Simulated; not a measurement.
# Hg2P2O8Li2, r2SCAN: a self-consistent calculation at fixed positions

Program: an electronic-structure code (development build), plane waves with its own PAW datasets. The cell is strained, with displaced atoms. It was generated, and needn't be a real material.

## Input

Lengths are in Å, energies in eV and positions fractional. Keys for the starting density, mixing and convergence are left out.

```yaml
crystal:
  lattice:
    - [4.587111, 0.045503, -0.015472]
    - [0.045503, 4.803284, -0.055737]
    - [-0.027111, -0.097669, 8.074856]
  atoms:
    - { symbol: Hg, position: [0.489082, 0.009542, 0.160381] }
    - { symbol: Hg, position: [0.971714, 0.492932, 0.841173] }
    - { symbol: P, position: [0.997846, 0.517146, 0.246603] }
    - { symbol: P, position: [0.500883, 0.993082, 0.737653] }
    - { symbol: O, position: [0.17817, 0.305645, 0.132606] }
    - { symbol: O, position: [0.298798, 0.815922, 0.856592] }
    - { symbol: O, position: [0.812097, 0.670921, 0.133007] }
    - { symbol: O, position: [0.67357, 0.211854, 0.867608] }
    - { symbol: O, position: [0.223696, 0.714378, 0.3485] }
    - { symbol: O, position: [0.749173, 0.829828, 0.641593] }
    - { symbol: O, position: [0.786056, 0.294813, 0.36761] }
    - { symbol: O, position: [0.301196, 0.186629, 0.617747] }
    - { symbol: Li, position: [0.492211, 0.496777, 0.4944] }
    - { symbol: Li, position: [0.980041, 0.020254, 0.509431] }
kpoints:
  mp_grid: { grid: [4, 4, 3], shift: [0.5, 0.5, 0.0] }
magnetization:
  spin_polarized: false
scf:
  occupations: { method: methfessel_paxton, width: 0.1414 }
  lower_state_search: "off"
hamiltonian:
  pseudopotentials: { kind: paw }
  xc: r2scan
basis:
  ecutwfc: 500
```

## Result

- Free energy: -34136.9817 eV per cell, -2438.3558 eV per atom (its zero depends on the PAW datasets)
- Energy extrapolated to zero smearing: -34136.9817 eV per cell
- Valence electrons: 104
- k-points at the start of the run: 24
- Spin: not polarised

Electrons near each atom are the smooth valence density's integral over a sphere (radii in Å: Hg 1.40, P 1.39, O 0.95, Li 1.40). The spheres may overlap, only waves up to 11 Å⁻¹ are summed, and the values aren't ionic charges.

| Atom | Electrons |
|---|---|
| Hg 1 | 18.50 |
| Hg 2 | 18.57 |
| P 3 | 8.70 |
| P 4 | 8.23 |
| O 5 | 5.89 |
| O 6 | 5.80 |
| O 7 | 5.99 |
| O 8 | 5.83 |
| O 9 | 5.81 |
| O 10 | 5.88 |
| O 11 | 5.71 |
| O 12 | 5.82 |
| Li 13 | 3.26 |
| Li 14 | 3.86 |

Long-wave Fourier components of the smooth valence density, as its integral over the cell times exp(-iG·r), in electrons:

| h k l | d, Å | Re | Im |
|---|---|---|---|
| 0 0 1 | 8.073 | 14.3 | -0.42 |
| 0 1 0 | 4.802 | 1.04 | -2.52 |
| 1 0 0 | 4.586 | 0.46 | 1.93 |
| 0 1 -1 | 4.170 | -2.44 | 9.22 |
| 0 1 1 | 4.085 | -2.68 | -9.32 |
| 0 0 2 | 4.037 | -18.7 | -0.75 |
| 1 0 -1 | 3.999 | 4.09 | -10.9 |
| 1 0 1 | 3.977 | -3.19 | 12.3 |
| 1 1 0 | 3.349 | -29.0 | -2.47 |
| 1 -1 0 | 3.285 | -30.8 | -5.81 |
| 0 1 -2 | 3.126 | 0.02 | 20.6 |
| 1 1 -1 | 3.117 | -18.5 | -2.36 |
| 1 1 1 | 3.071 | -17.8 | -3.24 |
| 1 -1 1 | 3.055 | -17.1 | -1.12 |

This state isn't known to be the ground state.
